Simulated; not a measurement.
# Zr, LC-ωPBE: a self-consistent calculation at fixed positions

Program: an electronic-structure code (development build), plane waves with its own PAW datasets. The system is an isolated atom, molecule or cluster in a periodic box.

## Input

Lengths are in Å, energies in eV and positions fractional. Keys for the starting density, mixing and convergence are left out.

```yaml
crystal:
  lattice:
    - [9.102205, 0.0, 0.0]
    - [0.0, 9.476914, 0.0]
    - [0.0, 0.0, 9.742221]
  atoms:
    - { symbol: Zr, position: [0.5, 0.5, 0.5], spin: 2.0 }
kpoints:
  mp_grid: { grid: [1, 1, 1], shift: [0, 0, 0] }
magnetization:
  spin_polarized: true
scf:
  occupations: { method: fermi_dirac, width: 0.037 }
hamiltonian:
  pseudopotentials: { kind: paw }
  xc: lc_wpbe
basis:
  ecutwfc: 420
```

## Result

- Free energy: -4177.0503 eV per cell, -4177.0503 eV per atom (its zero depends on the PAW datasets)
- Energy extrapolated to zero smearing: -4177.0503 eV per cell
- Valence electrons: 12
- k-points at the start of the run: 1
- Spin: collinear
- Total spin moment of the cell: about 2.0 μB

Electrons near each atom are the smooth valence density's integral over a sphere (radii in Å: Zr 1.40). The spheres may overlap, only waves up to 11 Å⁻¹ are summed, and the values aren't ionic charges. The spin moments are the program's own, from other spheres that don't overlap.

| Atom | Electrons | Spin moment, μB |
|---|---|---|
| Zr 1 | 9.71 | 2.01 |

Long-wave Fourier components of the smooth valence density, as its integral over the cell times exp(-iG·r), in electrons:

| h k l | d, Å | Re | Im |
|---|---|---|---|
| 0 0 1 | 9.742 | -10.9 | 0.00 |
| 0 1 0 | 9.477 | -10.9 | 0.00 |
| 1 0 0 | 9.102 | -10.8 | 0.00 |
| 0 1 1 | 6.793 | 9.97 | 0.00 |
| 0 1 -1 | 6.793 | 9.97 | 0.00 |
| 1 0 1 | 6.651 | 9.90 | 0.00 |
| 1 0 -1 | 6.651 | 9.90 | 0.00 |
| 1 1 0 | 6.565 | 9.85 | 0.00 |
| 1 -1 0 | 6.565 | 9.85 | 0.00 |
| 1 1 1 | 5.444 | -9.12 | 0.00 |
| 1 1 -1 | 5.444 | -9.12 | 0.00 |
| 1 -1 1 | 5.444 | -9.12 | 0.00 |
| 1 -1 -1 | 5.444 | -9.12 | 0.00 |
| 0 0 2 | 4.871 | 8.68 | 0.00 |

A later search on this cell and these settings reached a state 33 meV per atom lower, so the state above isn't the ground state.
